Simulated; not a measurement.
# Ag2As4Ce2, r2SCAN +U: a self-consistent calculation at fixed positions

Program: an electronic-structure code (development build), plane waves with its own PAW datasets. The cell matches entry 1525868 of the Crystallography Open Database, at 1.013 times its volume per atom.

## Input

Lengths are in Å, energies in eV and positions fractional. Keys for the starting density, mixing and convergence are left out.

```yaml
crystal:
  lattice:
    - [4.09535208, 0.0, 0.0]
    - [0.0, 4.09535208, 0.0]
    - [0.0, 0.0, 10.57176718]
  atoms:
    - { symbol: Ag, position: [0.75, 0.25, 0.0], spin: 0.0 }
    - { symbol: Ag, position: [0.25, 0.75, 0.0], spin: 0.0 }
    - { symbol: As, position: [0.25, 0.25, 0.1747], spin: 0.0 }
    - { symbol: As, position: [0.75, 0.75, 0.8253], spin: 0.0 }
    - { symbol: Ce, position: [0.25, 0.25, 0.7293], spin: 1.0 }
    - { symbol: Ce, position: [0.75, 0.75, 0.2707], spin: -1.0 }
    - { symbol: As, position: [0.75, 0.25, 0.5], spin: 0.0 }
    - { symbol: As, position: [0.25, 0.75, 0.5], spin: 0.0 }
kpoints:
  mp_grid: { grid: [5, 5, 2], shift: [0.0, 0.0, 0.0] }
magnetization:
  spin_polarized: true
scf:
  occupations: { method: fermi_dirac, width: 0.0136 }
hamiltonian:
  pseudopotentials: { kind: paw }
  xc: r2scan
  hubbard:
    projectors: all-electron-ortho-atomic
    sites: [{ species: Ce, l: f, u: 4.04, j: 0.68 }]
basis:
  ecutwfc: 500
```

## Result

- Free energy: -47851.9970 eV per cell, -5981.4996 eV per atom (its zero depends on the PAW datasets)
- Energy extrapolated to zero smearing: -47851.9957 eV per cell
- Valence electrons: 122
- k-points at the start of the run: 26 (the crystal's symmetry wasn't imposed)
- Spin: collinear
- Total spin moment of the cell: about 0.0 μB

Electrons near each atom are the smooth valence density's integral over a sphere (radii in Å: Ag 1.40, As 1.40, Ce 1.40). The spheres may overlap, only waves up to 11 Å⁻¹ are summed, and the values aren't ionic charges. The spin moments are the program's own, from other spheres that don't overlap.

| Atom | Electrons | Spin moment, μB |
|---|---|---|
| Ag 1 | 18.15 | 0.00 |
| Ag 2 | 18.15 | 0.00 |
| As 3 | 14.18 | 0.01 |
| As 4 | 14.18 | -0.01 |
| Ce 5 | 9.29 | 1.00 |
| Ce 6 | 9.29 | -1.00 |
| As 7 | 13.93 | 0.00 |
| As 8 | 13.93 | 0.00 |

Long-wave Fourier components of the smooth valence density, as the integral over the cell of the density times exp(-iG·r), in electrons:

| h k l | d, Å | Re | Im |
|---|---|---|---|
| 0 0 1 | 10.572 | 18.1 | 0.00 |
| 0 0 2 | 5.286 | 27.2 | 0.00 |
| 0 1 1 | 3.819 | -8.07 | 0.00 |
| 0 1 -1 | 3.819 | 8.07 | 0.00 |
| 1 0 1 | 3.819 | -8.07 | 0.00 |
| 1 0 -1 | 3.819 | 8.07 | 0.00 |
| 0 0 3 | 3.524 | -11.6 | 0.00 |
| 0 1 2 | 3.237 | -19.8 | 0.00 |
| 0 1 -2 | 3.237 | 19.8 | 0.00 |
| 1 0 2 | 3.237 | -19.8 | 0.00 |
| 1 0 -2 | 3.237 | 19.8 | 0.00 |
| 1 1 0 | 2.896 | 16.2 | 0.00 |
| 1 -1 0 | 2.896 | -16.2 | 0.00 |
| 1 1 1 | 2.793 | -2.92 | -0.01 |

This state isn't known to be the ground state. An open f shell has many self-consistent states, and a run often ends in a higher one.
